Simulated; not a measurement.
# F6CuSn, r2SCAN +U: a self-consistent calculation at fixed positions

Program: an electronic-structure code (development build), plane waves with its own PAW datasets. The cell is strained, with displaced atoms. It was generated, and needn't be a real material.

## Input

Lengths are in Å, energies in eV and positions fractional. Keys for the starting density, mixing and convergence are left out.

```yaml
crystal:
  lattice:
    - [2.592101, 4.634088, -0.080281]
    - [-2.637583, 4.660347, -0.046549]
    - [-2.652713, 1.496443, 4.59297]
  atoms:
    - { symbol: F, position: [0.418579, 0.574336, 0.257909] }
    - { symbol: F, position: [0.038803, 0.198568, 0.242096] }
    - { symbol: F, position: [0.786574, 0.798883, 0.237888] }
    - { symbol: F, position: [0.586397, 0.446282, 0.730182] }
    - { symbol: F, position: [0.978361, 0.816005, 0.743387] }
    - { symbol: F, position: [0.178939, 0.235098, 0.726142] }
    - { symbol: Cu, position: [0.513974, 0.95242, 0.532091] }
    - { symbol: Sn, position: [0.960568, 0.051006, 0.98207] }
kpoints:
  mp_grid: { grid: [4, 5, 4], shift: [0.5, 0.0, 0.0] }
magnetization:
  spin_polarized: true
scf:
  occupations: { method: fermi_dirac }
hamiltonian:
  pseudopotentials: { kind: paw }
  xc: r2scan
  hubbard:
    projectors: all-electron-ortho-atomic
    sites: [{ species: Cu, l: d, u_eff: 6.34 }]
basis:
  ecutwfc: 500
```

## Result

- Free energy: -17526.1161 eV per cell, -2190.7645 eV per atom (its zero depends on the PAW datasets)
- Energy extrapolated to zero smearing: -17526.1161 eV per cell
- Valence electrons: 75
- k-points at the start of the run: 40
- Spin: collinear
- Total spin moment of the cell: about 1.0 μB

Electrons near each atom are the smooth valence density's integral over a sphere (radii in Å: F 0.96, Cu 1.40, Sn 1.40). The spheres may overlap, only waves up to 11 Å⁻¹ are summed, and the values aren't ionic charges. The spin moments are the program's own, from other spheres that don't overlap.

| Atom | Electrons | Spin moment, μB |
|---|---|---|
| F 1 | 6.67 | 0.01 |
| F 2 | 6.69 | 0.03 |
| F 3 | 6.69 | 0.01 |
| F 4 | 6.82 | 0.00 |
| F 5 | 6.66 | 0.03 |
| F 6 | 6.70 | 0.01 |
| Cu 7 | 17.48 | 0.90 |
| Sn 8 | 12.67 | 0.00 |

Eigenvalues of the Hubbard occupation matrices (spin up; spin down):

- Cu 7 3d: 0.99 0.99 0.99 0.99 0.99; 0.10 0.99 0.99 1.00 1.00

Long-wave Fourier components of the smooth valence density, as its integral over the cell times exp(-iG·r), in electrons:

| h k l | d, Å | Re | Im |
|---|---|---|---|
| 0 0 1 | 4.596 | -7.20 | 4.23 |
| 1 1 0 | 4.440 | -1.76 | -5.34 |
| 0 1 1 | 4.341 | 0.34 | -3.63 |
| 1 0 0 | 4.278 | -0.62 | 3.73 |
| 1 0 -1 | 3.835 | 22.3 | 2.38 |
| 0 1 0 | 3.817 | 19.3 | 1.92 |
| 1 1 1 | 3.803 | 19.9 | 1.84 |
| 1 1 -1 | 2.806 | 23.1 | 3.47 |
| 0 1 2 | 2.750 | 23.2 | -2.57 |
| 1 0 1 | 2.712 | 23.0 | 0.71 |
| 1 2 1 | 2.677 | 10.9 | 2.17 |
| 2 1 0 | 2.653 | 4.55 | 2.87 |
| 1 -1 -1 | 2.615 | 3.45 | 1.12 |
| 1 0 -2 | 2.383 | -9.95 | -2.84 |

This state isn't known to be the ground state.
